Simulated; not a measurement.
# BaLa2CoO5, a composed functional: a self-consistent calculation at fixed positions

Program: an electronic-structure code (development build), plane waves with its own PAW datasets. The cell is a known structure type with other elements put in, at an estimated volume. It was generated, and needn't be a real material.

## Input

Lengths are in Å, energies in eV and positions fractional. Keys for the starting density, mixing and convergence are left out.

```yaml
crystal:
  lattice:
    - [0.0, 6.057193, 0.0]
    - [3.886947, 0.0, 0.0]
    - [1.943473, 3.028596, -6.004347]
  atoms:
    - { symbol: Ba, position: [0.0, 0.0, 0.0] }
    - { symbol: La, position: [0.7033, 0.2033, 0.5934] }
    - { symbol: La, position: [0.2967, 0.7967, 0.4066] }
    - { symbol: Co, position: [0.5, 0.5, 0.0] }
    - { symbol: O, position: [0.5, 0.0, 0.0] }
    - { symbol: O, position: [0.11, 0.353, 0.294] }
    - { symbol: O, position: [0.596, 0.353, 0.294] }
    - { symbol: O, position: [0.89, 0.647, 0.706] }
    - { symbol: O, position: [0.404, 0.647, 0.706] }
kpoints:
  mp_grid: { grid: [2, 4, 2], shift: [0, 0, 0] }
magnetization:
  spin_polarized: false
scf:
  occupations: { method: methfessel_paxton, width: 0.0292 }
hamiltonian:
  pseudopotentials: { kind: paw }
  xc: { exchange: pbe, correlation: pbe, exx: { coeff: 0.268 } }
basis:
  ecutwfc: 420
```

## Result

The hybrid ran on the mesh above. Its free energy and density were then corrected to a 4×5×3 mesh, by adding the change that a PBE run showed between the two meshes.

- Free energy: -26431.9321 eV per cell, -2936.8813 eV per atom (its zero depends on the PAW datasets)
- Valence electrons: 79
- k-points at the start of the run: 9
- Spin: not polarised

Electrons near each atom are the smooth valence density's integral over a sphere (radii in Å: Ba 1.40, La 1.40, Co 1.39, O 0.95). The spheres may overlap, only waves up to 11 Å⁻¹ are summed, and the values aren't ionic charges.

| Atom | Electrons |
|---|---|
| Ba 1 | 7.32 |
| La 2 | 8.27 |
| La 3 | 8.27 |
| Co 4 | 16.68 |
| O 5 | 5.77 |
| O 6 | 5.66 |
| O 7 | 5.66 |
| O 8 | 5.66 |
| O 9 | 5.66 |

Long-wave Fourier components of the smooth valence density, as its integral over the cell times exp(-iG·r), in electrons:

| h k l | d, Å | Re | Im |
|---|---|---|---|
| 0 0 1 | 6.004 | 8.66 | 0.00 |
| 1 0 0 | 5.408 | -19.2 | 0.00 |
| 1 0 1 | 5.408 | -19.2 | 0.00 |
| 0 1 0 | 3.698 | -13.1 | 0.00 |
| 0 1 1 | 3.698 | -13.1 | 0.00 |
| 1 0 -1 | 3.340 | -5.72 | 0.00 |
| 1 0 2 | 3.340 | -5.72 | 0.00 |
| 1 -1 0 | 3.271 | 3.55 | 0.00 |
| 1 1 1 | 3.271 | 3.55 | 0.00 |
| 2 0 1 | 3.029 | 10.4 | 0.00 |
| 0 0 2 | 3.002 | 8.07 | 0.00 |
| 1 1 0 | 2.873 | 17.1 | 0.00 |
| 1 1 2 | 2.873 | 17.1 | 0.00 |
| 1 -1 1 | 2.873 | 17.1 | 0.00 |

This state isn't known to be the ground state.
